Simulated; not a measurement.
# CsO, r2SCAN: a self-consistent calculation at fixed positions

Program: an electronic-structure code (development build), plane waves with its own PAW datasets. The system is an isolated atom, molecule or cluster in a periodic box.

## Input

Lengths are in Å, energies in eV and positions fractional. Keys for the starting density, mixing and convergence are left out.

```yaml
crystal:
  lattice:
    - [13.094371, 0.0, 0.0]
    - [0.0, 12.060502, 0.0]
    - [0.0, 0.0, 13.394401]
  atoms:
    - { symbol: Cs, position: [0.425118601, 0.525574084, 0.56993461], spin: 1.0 }
    - { symbol: O, position: [0.574881399, 0.474425916, 0.43006539] }
kpoints:
  mp_grid: { grid: [1, 1, 1], shift: [0.0, 0.0, 0.0] }
magnetization:
  spin_polarized: true
scf:
  occupations: { method: fermi_dirac }
hamiltonian:
  pseudopotentials: { kind: paw }
  xc: r2scan
basis:
  ecutwfc: 500
```

## Result

- Free energy: -6251.5060 eV per cell, -3125.7530 eV per atom (its zero depends on the PAW datasets)
- Energy extrapolated to zero smearing: -6251.5059 eV per cell
- Valence electrons: 15
- k-points at the start of the run: 1
- Spin: collinear
- Total spin moment of the cell: about 1.0 μB

Electrons near each atom are the smooth valence density's integral over a sphere (radii in Å: Cs 1.40, O 0.95). The spheres may overlap, only waves up to 11 Å⁻¹ are summed, and the values aren't ionic charges. The spin moments are the program's own, from other spheres that don't overlap.

| Atom | Electrons | Spin moment, μB |
|---|---|---|
| Cs 1 | 6.68 | 0.00 |
| O 2 | 5.32 | 0.96 |

Long-wave Fourier components of the smooth valence density, as its integral over the cell times exp(-iG·r), in electrons:

| h k l | d, Å | Re | Im |
|---|---|---|---|
| 0 0 1 | 13.394 | -13.0 | 0.55 |
| 1 0 0 | 13.094 | -12.8 | -0.58 |
| 0 1 0 | 12.060 | -14.2 | 0.20 |
| 1 0 1 | 9.363 | 13.9 | 0.03 |
| 1 0 -1 | 9.363 | 8.45 | 0.80 |
| 0 1 1 | 8.963 | 11.4 | -0.57 |
| 0 1 -1 | 8.963 | 13.3 | 0.28 |
| 1 1 0 | 8.871 | 13.1 | 0.30 |
| 1 -1 0 | 8.871 | 11.1 | 0.58 |
| 1 1 1 | 7.396 | -13.2 | 0.11 |
| 1 1 -1 | 7.396 | -9.70 | -0.51 |
| 1 -1 1 | 7.396 | -13.0 | -0.16 |
| 1 -1 -1 | 7.396 | -6.28 | -0.65 |
| 0 0 2 | 6.697 | 8.15 | -0.52 |

This state isn't known to be the ground state.
